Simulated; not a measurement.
# LuRbS2, PBE: a self-consistent calculation at fixed positions

Program: an electronic-structure code (development build), plane waves with its own PAW datasets. The cell is a known structure type with other elements put in, at an estimated volume. It was generated, and needn't be a real material.

## Input

Lengths are in Å, energies in eV and positions fractional. Keys for the starting density, mixing and convergence are left out.

```yaml
crystal:
  lattice:
    - [4.095608, 0.0, 0.0]
    - [-2.047804, 3.546906, 0.0]
    - [-2.047804, 1.182302, 7.560985]
  atoms:
    - { symbol: Lu, position: [0.5, 0.5, 0.5] }
    - { symbol: Rb, position: [0.0, 0.0, 0.0] }
    - { symbol: S, position: [0.23369, 0.76631, 0.70107] }
    - { symbol: S, position: [0.76631, 0.23369, 0.29893] }
kpoints:
  mp_grid: { grid: [5, 5, 3], shift: [0.0, 0.0, 0.0] }
magnetization:
  spin_polarized: false
scf:
  occupations: { method: tetrahedron }
  lower_state_search: "off"
hamiltonian:
  pseudopotentials: { kind: paw }
  xc: pbe
basis:
  ecutwfc: 420
```

## Result

- Free energy: -19811.0538 eV per cell, -4952.7634 eV per atom (its zero depends on the PAW datasets)
- Valence electrons: 46
- k-points at the start of the run: 24
- Spin: not polarised

Electrons near each atom are the smooth valence density's integral over a sphere (radii in Å: Lu 1.40, Rb 1.40, S 1.32). The spheres may overlap, only waves up to 11 Å⁻¹ are summed, and the values aren't ionic charges.

| Atom | Electrons |
|---|---|
| Lu 1 | 22.69 |
| Rb 2 | 7.49 |
| S 3 | 5.35 |
| S 4 | 5.35 |

Long-wave Fourier components of the smooth valence density, as its integral over the cell times exp(-iG·r), in electrons:

| h k l | d, Å | Re | Im |
|---|---|---|---|
| 0 0 1 | 7.561 | -18.7 | 0.00 |
| 0 0 2 | 3.780 | 18.4 | 0.00 |
| 1 0 0 | 3.504 | -12.8 | 0.00 |
| 1 -1 -1 | 3.504 | -12.8 | 0.00 |
| 0 1 0 | 3.504 | -12.8 | 0.00 |
| 0 1 1 | 3.385 | 16.7 | 0.00 |
| 1 0 -1 | 3.385 | 16.7 | 0.00 |
| 1 -1 0 | 3.385 | 16.7 | 0.00 |
| 0 1 -1 | 3.007 | 26.3 | 0.00 |
| 1 0 1 | 3.007 | 26.3 | 0.00 |
| 1 -1 -2 | 3.007 | 26.3 | 0.00 |
| 0 1 2 | 2.794 | -10.3 | 0.00 |
| 1 0 -2 | 2.794 | -10.3 | 0.00 |
| 1 -1 1 | 2.794 | -10.3 | 0.00 |

This state isn't known to be the ground state.
